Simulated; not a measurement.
# ZrSe2, PBE: a self-consistent calculation at fixed positions

Program: an electronic-structure code (development build), plane waves with its own PAW datasets. The cell is a known structure type with other elements put in, at an estimated volume. It was generated, and needn't be a real material.

## Input

Lengths are in Å, energies in eV and positions fractional. Keys for the starting density, mixing and convergence are left out.

```yaml
crystal:
  lattice:
    - [1.927976, 3.339349, 0.0]
    - [-1.927976, 3.339349, 0.0]
    - [0.0, 0.0, 6.214137]
  atoms:
    - { symbol: Zr, position: [0.0, 0.0, 0.0] }
    - { symbol: Se, position: [0.33333, 0.33334, 0.2492] }
    - { symbol: Se, position: [0.66667, 0.66666, 0.7508] }
kpoints:
  mp_grid: { grid: [5, 5, 3], shift: [0.0, 0.0, 0.0] }
magnetization:
  spin_polarized: false
scf:
  occupations: { method: fermi_dirac }
  lower_state_search: "off"
hamiltonian:
  pseudopotentials: { kind: paw }
  xc: pbe
basis:
  ecutwfc: 420
```

## Result

- Free energy: -15126.0067 eV per cell, -5042.0022 eV per atom (its zero depends on the PAW datasets)
- Energy extrapolated to zero smearing: -15126.0022 eV per cell
- Valence electrons: 44
- k-points at the start of the run: 12
- Spin: not polarised

Electrons near each atom are the smooth valence density's integral over a sphere (radii in Å: Zr 1.40, Se 1.40). The spheres may overlap, only waves up to 11 Å⁻¹ are summed, and the values aren't ionic charges.

| Atom | Electrons |
|---|---|
| Zr 1 | 9.91 |
| Se 2 | 15.10 |
| Se 3 | 15.10 |

Long-wave Fourier components of the smooth valence density, as its integral over the cell times exp(-iG·r), in electrons:

| h k l | d, Å | Re | Im |
|---|---|---|---|
| 0 0 1 | 6.214 | 9.90 | 0.00 |
| 0 1 0 | 3.339 | -5.13 | 0.00 |
| 1 0 0 | 3.339 | -5.13 | 0.00 |
| 1 1 0 | 3.339 | -5.13 | 0.00 |
| 0 0 2 | 3.107 | -16.2 | 0.00 |
| 0 1 1 | 2.942 | -13.1 | 0.00 |
| 0 1 -1 | 2.942 | 24.2 | 0.00 |
| 1 0 1 | 2.942 | -13.1 | 0.00 |
| 1 0 -1 | 2.942 | 24.2 | 0.00 |
| 1 1 1 | 2.942 | 24.2 | 0.00 |
| 1 1 -1 | 2.942 | -13.1 | 0.00 |
| 0 1 2 | 2.275 | 12.5 | 0.00 |
| 0 1 -2 | 2.275 | 13.1 | 0.00 |
| 1 0 2 | 2.275 | 12.5 | 0.00 |

This state isn't known to be the ground state.
